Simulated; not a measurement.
# As2B2H4O8, r2SCAN: a self-consistent calculation at fixed positions

Program: an electronic-structure code (development build), plane waves with its own PAW datasets. The cell is a known structure type with other elements put in, then strained and with its atoms displaced. It was generated, and needn't be a real material.

## Input

Lengths are in Å, energies in eV and positions fractional. Keys for the starting density, mixing and convergence are left out.

```yaml
crystal:
  lattice:
    - [0.038767, 4.559153, 3.314135]
    - [0.019972, -4.550355, 3.301722]
    - [4.761186, 0.005348, -3.264953]
  atoms:
    - { symbol: As, position: [0.00308, 0.004737, 0.999584] }
    - { symbol: As, position: [0.761652, 0.255554, 0.504408] }
    - { symbol: B, position: [0.495108, 0.486806, 0.004082] }
    - { symbol: B, position: [0.237166, 0.736005, 0.501535] }
    - { symbol: H, position: [0.998701, 0.643541, 0.912853] }
    - { symbol: H, position: [0.721752, 0.086419, 0.074197] }
    - { symbol: H, position: [0.821128, 0.970911, 0.570148] }
    - { symbol: H, position: [0.390866, 0.244271, 0.412415] }
    - { symbol: O, position: [0.222688, 0.265771, 0.235847] }
    - { symbol: O, position: [0.029714, 0.980214, 0.756653] }
    - { symbol: O, position: [0.722802, 0.289398, 0.258865] }
    - { symbol: O, position: [0.020183, 0.459534, 0.732834] }
    - { symbol: O, position: [0.013177, 0.780024, 0.052165] }
    - { symbol: O, position: [0.725079, 0.967465, 0.941252] }
    - { symbol: O, position: [0.721384, 0.978655, 0.43961] }
    - { symbol: O, position: [0.532261, 0.274098, 0.55737] }
kpoints:
  mp_grid: { grid: [4, 4, 4], shift: [0.0, 0.5, 0.0] }
magnetization:
  spin_polarized: false
scf:
  occupations: { method: fermi_dirac }
  lower_state_search: "off"
hamiltonian:
  pseudopotentials: { kind: paw }
  xc: r2scan
basis:
  ecutwfc: 500
```

## Result

- Free energy: -14613.1770 eV per cell, -913.3236 eV per atom (its zero depends on the PAW datasets)
- Energy extrapolated to zero smearing: -14613.1770 eV per cell
- Valence electrons: 88
- k-points at the start of the run: 32
- Spin: not polarised

Electrons near each atom are the smooth valence density's integral over a sphere (radii in Å: As 1.40, B 1.15, H 0.66, O 0.95). The spheres may overlap, only waves up to 11 Å⁻¹ are summed, and the values aren't ionic charges.

| Atom | Electrons |
|---|---|
| As 1 | 22.57 |
| As 2 | 22.56 |
| B 3 | 1.73 |
| B 4 | 1.72 |
| H 5 | 1.52 |
| H 6 | 1.60 |
| H 7 | 1.76 |
| H 8 | 1.56 |
| O 9 | 6.43 |
| O 10 | 6.38 |
| O 11 | 6.31 |
| O 12 | 6.54 |
| O 13 | 6.66 |
| O 14 | 6.64 |
| O 15 | 6.74 |
| O 16 | 6.55 |

Long-wave Fourier components of the smooth valence density, as its integral over the cell times exp(-iG·r), in electrons:

| h k l | d, Å | Re | Im |
|---|---|---|---|
| 0 0 1 | 4.790 | -0.10 | 0.45 |
| 1 0 0 | 4.711 | 20.7 | 20.4 |
| 0 1 0 | 4.692 | 19.7 | -20.8 |
| 0 1 -1 | 4.644 | 19.9 | 19.5 |
| 1 0 -1 | 4.644 | 19.1 | -20.3 |
| 1 -1 0 | 4.555 | 0.69 | 0.12 |
| 1 1 -1 | 3.308 | -0.59 | 0.25 |
| 1 -1 1 | 3.307 | 23.7 | -0.93 |
| 1 -1 -1 | 3.294 | 25.3 | 0.09 |
| 1 0 1 | 2.764 | 16.8 | -3.70 |
| 0 1 1 | 2.756 | 4.97 | 17.9 |
| 1 1 0 | 2.745 | 19.7 | 15.4 |
| 0 1 -2 | 2.727 | 18.5 | -4.78 |
| 1 0 -2 | 2.723 | 5.24 | 18.1 |

This state isn't known to be the ground state.
